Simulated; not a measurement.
# Rb4Mn2Na2O8, a composed functional +U: a self-consistent calculation at fixed positions

Program: an electronic-structure code (development build), plane waves with its own PAW datasets. The cell is disordered. It was generated, and needn't be a real material.

## Input

Lengths are in Å, energies in eV and positions fractional. Keys for the starting density, mixing and convergence are left out.

```yaml
crystal:
  lattice:
    - [7.039996, 0.17787, -0.147857]
    - [-0.909286, 6.151732, 0.994666]
    - [-1.375651, 0.190694, 6.613459]
  atoms:
    - { symbol: Rb, position: [0.006181, 0.147745, 0.264408] }
    - { symbol: Rb, position: [0.528927, 0.979344, 0.026042] }
    - { symbol: Rb, position: [0.011856, 0.706138, 0.036663] }
    - { symbol: Rb, position: [0.716207, 0.210997, 0.590053] }
    - { symbol: Mn, position: [0.144616, 0.095446, 0.732066], spin: 4.5 }
    - { symbol: Mn, position: [0.616314, 0.746043, 0.471499], spin: 4.5 }
    - { symbol: Na, position: [0.202928, 0.730044, 0.567893] }
    - { symbol: Na, position: [0.59565, 0.464663, 0.124415] }
    - { symbol: O, position: [0.184294, 0.338313, 0.963679] }
    - { symbol: O, position: [0.320323, 0.950417, 0.301421] }
    - { symbol: O, position: [0.939934, 0.356784, 0.889215] }
    - { symbol: O, position: [0.909242, 0.875523, 0.609106] }
    - { symbol: O, position: [0.363006, 0.255626, 0.407323] }
    - { symbol: O, position: [0.888238, 0.604176, 0.583233] }
    - { symbol: O, position: [0.696692, 0.552189, 0.771016] }
    - { symbol: O, position: [0.484393, 0.672433, 0.808845] }
kpoints:
  mp_grid: { grid: [3, 3, 3], shift: [0.0, 0.0, 0.5] }
magnetization:
  spin_polarized: true
scf:
  occupations: { method: methfessel_paxton, width: 0.0187 }
  lower_state_search: "off"
hamiltonian:
  pseudopotentials: { kind: paw }
  xc:
    exchange: { pbe: { weight: 1.0, kappa: 1.105, mu: 0.1889 } }
    correlation: { pbe: 1.0 }
  hubbard:
    projectors: all-electron-ortho-atomic
    sites: [{ species: Mn, l: d, u_eff: 4.68 }]
basis:
  ecutwfc: 420
```

## Result

- Free energy: -28263.8728 eV per cell, -1766.4921 eV per atom (its zero depends on the PAW datasets)
- Energy extrapolated to zero smearing: -28263.8729 eV per cell
- Valence electrons: 132
- k-points at the start of the run: 14
- Spin: collinear
- Total spin moment of the cell: about 10.0 μB

Electrons near each atom are the smooth valence density's integral over a sphere (radii in Å: Rb 1.40, Mn 1.40, Na 1.40, O 0.95). The spheres may overlap, only waves up to 11 Å⁻¹ are summed, and the values aren't ionic charges. The spin moments are the program's own, from other spheres that don't overlap.

| Atom | Electrons | Spin moment, μB |
|---|---|---|
| Rb 1 | 7.61 | 0.01 |
| Rb 2 | 7.56 | 0.03 |
| Rb 3 | 7.53 | 0.01 |
| Rb 4 | 7.61 | 0.03 |
| Mn 5 | 13.70 | 4.25 |
| Mn 6 | 13.91 | 4.10 |
| Na 7 | 8.47 | 0.00 |
| Na 8 | 8.27 | 0.01 |
| O 9 | 5.43 | 0.00 |
| O 10 | 5.44 | -0.43 |
| O 11 | 5.46 | 0.02 |
| O 12 | 5.57 | 0.16 |
| O 13 | 5.37 | -0.50 |
| O 14 | 5.45 | 0.30 |
| O 15 | 5.42 | 0.07 |
| O 16 | 5.46 | -0.01 |

Long-wave Fourier components of the smooth valence density, as its integral over the cell times exp(-iG·r), in electrons:

| h k l | d, Å | Re | Im |
|---|---|---|---|
| 1 0 0 | 6.844 | 2.72 | 1.57 |
| 0 0 1 | 6.467 | -12.3 | 16.3 |
| 0 1 0 | 6.136 | 3.17 | 8.24 |
| 1 0 -1 | 5.265 | 4.64 | -18.6 |
| 0 1 1 | 4.946 | -13.7 | -18.2 |
| 1 -1 0 | 4.761 | 16.1 | -6.28 |
| 1 -1 -1 | 4.506 | -6.84 | -2.82 |
| 1 1 0 | 4.398 | -4.09 | -28.0 |
| 1 0 1 | 4.285 | 1.13 | 8.49 |
| 0 1 -1 | 4.080 | -6.81 | -11.8 |
| 1 1 1 | 3.646 | 5.45 | 1.08 |
| 1 1 -1 | 3.627 | -10.6 | -3.40 |
| 2 0 0 | 3.422 | 5.20 | -21.2 |
| 1 -1 1 | 3.394 | -6.05 | 6.34 |

This state isn't known to be the ground state.
